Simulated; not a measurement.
# As4Rb4Mn2, a composed functional: a self-consistent calculation at fixed positions

Program: an electronic-structure code (development build), plane waves with its own PAW datasets. The cell is a known structure type with other elements put in, then strained and with its atoms displaced. It was generated, and needn't be a real material.

## Input

Lengths are in Å, energies in eV and positions fractional. Keys for the starting density, mixing and convergence are left out.

```yaml
crystal:
  lattice:
    - [0.002894, 0.015926, 6.55431]
    - [7.212748, 0.021232, 0.003171]
    - [3.625103, 6.875274, -3.258985]
  atoms:
    - { symbol: As, position: [0.882485, 0.306187, 0.798756] }
    - { symbol: As, position: [0.092356, 0.701188, 0.194918] }
    - { symbol: As, position: [0.620601, 0.069136, 0.222773] }
    - { symbol: As, position: [0.425104, 0.91278, 0.833065] }
    - { symbol: Rb, position: [0.161694, 0.14793, 0.295944] }
    - { symbol: Rb, position: [0.804438, 0.820361, 0.695604] }
    - { symbol: Rb, position: [0.335508, 0.491426, 0.72933] }
    - { symbol: Rb, position: [0.676191, 0.501716, 0.295381] }
    - { symbol: Mn, position: [0.265086, 0.036323, 0.021792] }
    - { symbol: Mn, position: [0.736223, 0.967334, 0.99153] }
kpoints:
  mp_grid: { grid: [3, 3, 3], shift: [0.0, 0.0, 0.0] }
magnetization:
  spin_polarized: false
scf:
  occupations: { method: fermi_dirac, width: 0.0132 }
  lower_state_search: "off"
hamiltonian:
  pseudopotentials: { kind: paw }
  xc: { exchange: b88, correlation: lda }
basis:
  ecutwfc: 420
```

## Result

- Free energy: -40770.2226 eV per cell, -4077.0223 eV per atom (its zero depends on the PAW datasets)
- Energy extrapolated to zero smearing: -40770.2156 eV per cell
- Valence electrons: 126
- k-points at the start of the run: 14
- Spin: not polarised

Electrons near each atom are the smooth valence density's integral over a sphere (radii in Å: As 1.40, Rb 1.40, Mn 1.40). The spheres may overlap, only waves up to 11 Å⁻¹ are summed, and the values aren't ionic charges.

| Atom | Electrons |
|---|---|
| As 1 | 13.97 |
| As 2 | 13.98 |
| As 3 | 14.08 |
| As 4 | 14.29 |
| Rb 5 | 7.50 |
| Rb 6 | 7.50 |
| Rb 7 | 7.49 |
| Rb 8 | 7.49 |
| Mn 9 | 14.28 |
| Mn 10 | 14.60 |

Long-wave Fourier components of the smooth valence density, as its integral over the cell times exp(-iG·r), in electrons:

| h k l | d, Å | Re | Im |
|---|---|---|---|
| 0 0 1 | 6.872 | 38.1 | -2.54 |
| 0 1 1 | 6.402 | 33.3 | -3.00 |
| 0 1 0 | 6.371 | 34.9 | 1.66 |
| 1 0 0 | 5.927 | -3.64 | 5.79 |
| 1 0 -1 | 5.905 | -0.02 | 0.96 |
| 1 1 0 | 4.853 | -12.1 | 0.05 |
| 1 -1 -1 | 4.849 | 7.12 | 1.32 |
| 1 1 1 | 3.978 | 12.5 | -2.48 |
| 1 -1 -2 | 3.962 | 28.6 | 4.16 |
| 1 -1 0 | 3.961 | -23.0 | 2.42 |
| 1 1 -1 | 3.950 | -28.1 | -0.42 |
| 0 1 2 | 3.878 | 29.7 | 3.76 |
| 0 1 -1 | 3.857 | 25.9 | 6.42 |
| 1 0 1 | 3.764 | -6.42 | -5.02 |

This state isn't known to be the ground state.
